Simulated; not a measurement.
# Cl2O2Am2, a composed functional: a self-consistent calculation at fixed positions

Program: an electronic-structure code (development build), plane waves with its own PAW datasets. The cell matches entry 4124687 of the Crystallography Open Database, at 1.000 times its volume per atom.

## Input

Lengths are in Å, energies in eV and positions fractional. Keys for the starting density, mixing and convergence are left out.

```yaml
crystal:
  lattice:
    - [3.999474, 0.0, 0.0]
    - [0.0, 3.999474, 0.0]
    - [0.0, 0.0, 6.779108]
  atoms:
    - { symbol: Cl, position: [0.0, 0.5, 0.635], spin: 0.0 }
    - { symbol: Cl, position: [0.5, 0.0, 0.365], spin: 0.0 }
    - { symbol: O, position: [0.0, 0.0, 0.0], spin: 0.0 }
    - { symbol: O, position: [0.5, 0.5, 0.0], spin: 0.0 }
    - { symbol: Am, position: [0.0, 0.5, 0.18], spin: 6.0 }
    - { symbol: Am, position: [0.5, 0.0, 0.82], spin: -6.0 }
kpoints:
  mp_grid: { grid: [3, 3, 2], shift: [0, 0, 0] }
magnetization:
  spin_polarized: true
scf:
  occupations: { method: cold, width: 0.0757 }
hamiltonian:
  pseudopotentials: { kind: paw }
  xc:
    exchange: pbe
    correlation: pbe
    exx: { coeff: 0.397, omega: 0.252 }
basis:
  ecutwfc: 420
```

## Result

The hybrid ran on the mesh above. Its free energy and density were then corrected to a 5×5×3 mesh, by adding the change that a PBE run showed between the two meshes.

- Free energy: -34532.0410 eV per cell, -5755.3402 eV per atom (its zero depends on the PAW datasets)
- Valence electrons: 60
- k-points at the start of the run: 6
- Spin: collinear
- Total spin moment of the cell: about 0.0 μB

Electrons near each atom are the smooth valence density's integral over a sphere (radii in Å: Cl 1.28, O 0.95, Am 1.40). The spheres may overlap, only waves up to 11 Å⁻¹ are summed, and the values aren't ionic charges. The spin moments are the program's own, from other spheres that don't overlap.

| Atom | Electrons | Spin moment, μB |
|---|---|---|
| Cl 1 | 6.30 | 0.00 |
| Cl 2 | 6.30 | 0.00 |
| O 3 | 5.80 | 0.00 |
| O 4 | 5.80 | 0.00 |
| Am 5 | 14.26 | 5.46 |
| Am 6 | 14.26 | -5.46 |

Long-wave Fourier components of the smooth valence density, as the integral over the cell of the density times exp(-iG·r), in electrons:

| h k l | d, Å | Re | Im |
|---|---|---|---|
| 0 0 1 | 6.779 | 15.7 | 0.00 |
| 0 1 1 | 3.445 | 0.00 | 11.5 |
| 0 1 -1 | 3.445 | 0.00 | -11.5 |
| 1 0 1 | 3.445 | 0.00 | -11.5 |
| 1 0 -1 | 3.445 | 0.00 | 11.5 |
| 0 0 2 | 3.390 | -3.51 | 0.00 |
| 1 1 0 | 2.828 | -13.8 | 0.00 |
| 1 -1 0 | 2.828 | -13.8 | 0.00 |
| 1 1 1 | 2.610 | 5.88 | 0.00 |
| 1 1 -1 | 2.610 | 5.88 | 0.00 |
| 1 -1 1 | 2.610 | 5.88 | 0.00 |
| 1 -1 -1 | 2.610 | 5.88 | 0.00 |
| 0 1 2 | 2.586 | 0.00 | 16.6 |
| 0 1 -2 | 2.586 | 0.00 | -16.6 |

This state isn't known to be the ground state. The atoms' spin moments are those before the correction to the finer mesh. An open f shell has many self-consistent states, and a run often ends in a higher one.
